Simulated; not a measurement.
# F6Mo2O4, PBE: a self-consistent calculation at fixed positions

Program: an electronic-structure code (development build), plane waves with its own PAW datasets. The system is an isolated atom, molecule or cluster in a periodic box.

## Input

Lengths are in Å, energies in eV and positions fractional. Keys for the starting density, mixing and convergence are left out.

```yaml
crystal:
  lattice:
    - [13.179323, 0.0, 0.0]
    - [0.0, 11.277116, 0.0]
    - [0.0, 0.0, 10.605775]
  atoms:
    - { symbol: F, position: [0.501450445, 0.50552489, 0.494339615] }
    - { symbol: Mo, position: [0.388333477, 0.397280207, 0.546506561], spin: 2 }
    - { symbol: O, position: [0.276672836, 0.336312075, 0.580299872] }
    - { symbol: O, position: [0.461147524, 0.327372936, 0.636802034] }
    - { symbol: F, position: [0.369288844, 0.520636456, 0.656191023] }
    - { symbol: F, position: [0.418055165, 0.323341594, 0.412827044] }
    - { symbol: Mo, position: [0.620824423, 0.605566646, 0.439645703], spin: 2 }
    - { symbol: O, position: [0.723327164, 0.662206807, 0.421539879] }
    - { symbol: O, position: [0.540527374, 0.676658406, 0.357999216] }
    - { symbol: F, position: [0.585400433, 0.671014149, 0.587201486] }
    - { symbol: F, position: [0.637082791, 0.474357026, 0.343808977] }
    - { symbol: F, position: [0.693796511, 0.491539448, 0.559722894] }
kpoints:
  mp_grid: { grid: [1, 1, 1], shift: [0.0, 0.0, 0.0] }
magnetization:
  spin_polarized: true
scf:
  occupations: { method: fermi_dirac }
hamiltonian:
  pseudopotentials: { kind: paw }
  xc: pbe
basis:
  ecutwfc: 420
```

## Result

- Free energy: -17022.5610 eV per cell, -1418.5468 eV per atom (its zero depends on the PAW datasets)
- Energy extrapolated to zero smearing: -17022.4486 eV per cell
- Valence electrons: 94
- k-points at the start of the run: 1
- Spin: collinear
- Total spin moment of the cell: about 2.0 μB

Electrons near each atom are the smooth valence density's integral over a sphere (radii in Å: F 0.96, Mo 1.40, O 0.95). The spheres may overlap, only waves up to 11 Å⁻¹ are summed, and the values aren't ionic charges. The spin moments are the program's own, from other spheres that don't overlap.

| Atom | Electrons | Spin moment, μB |
|---|---|---|
| F 1 | 6.80 | 0.05 |
| Mo 2 | 15.77 | -0.02 |
| O 3 | 5.70 | 0.31 |
| O 4 | 5.86 | 0.19 |
| F 5 | 6.74 | 0.02 |
| F 6 | 6.86 | 0.00 |
| Mo 7 | 16.26 | -0.01 |
| O 8 | 6.03 | 0.22 |
| O 9 | 5.84 | 0.32 |
| F 10 | 6.75 | 0.07 |
| F 11 | 6.74 | 0.08 |
| F 12 | 6.54 | 0.41 |

Long-wave Fourier components of the smooth valence density, as its integral over the cell times exp(-iG·r), in electrons:

| h k l | d, Å | Re | Im |
|---|---|---|---|
| 1 0 0 | 13.179 | -63.8 | 7.63 |
| 0 1 0 | 11.277 | -66.0 | -0.23 |
| 0 0 1 | 10.606 | -75.0 | 1.33 |
| 1 1 0 | 8.569 | 17.9 | -7.06 |
| 1 -1 0 | 8.569 | 71.1 | -7.48 |
| 1 0 1 | 8.263 | 66.1 | -6.71 |
| 1 0 -1 | 8.263 | 34.6 | -6.51 |
| 0 1 1 | 7.726 | 62.3 | -1.36 |
| 0 1 -1 | 7.726 | 43.1 | 2.25 |
| 1 1 1 | 6.665 | -30.1 | 6.93 |
| 1 1 -1 | 6.665 | 5.06 | 4.97 |
| 1 -1 1 | 6.665 | -65.3 | 6.88 |
| 1 -1 -1 | 6.665 | -51.5 | 6.70 |
| 2 0 0 | 6.590 | 8.64 | -4.87 |

This state isn't known to be the ground state.
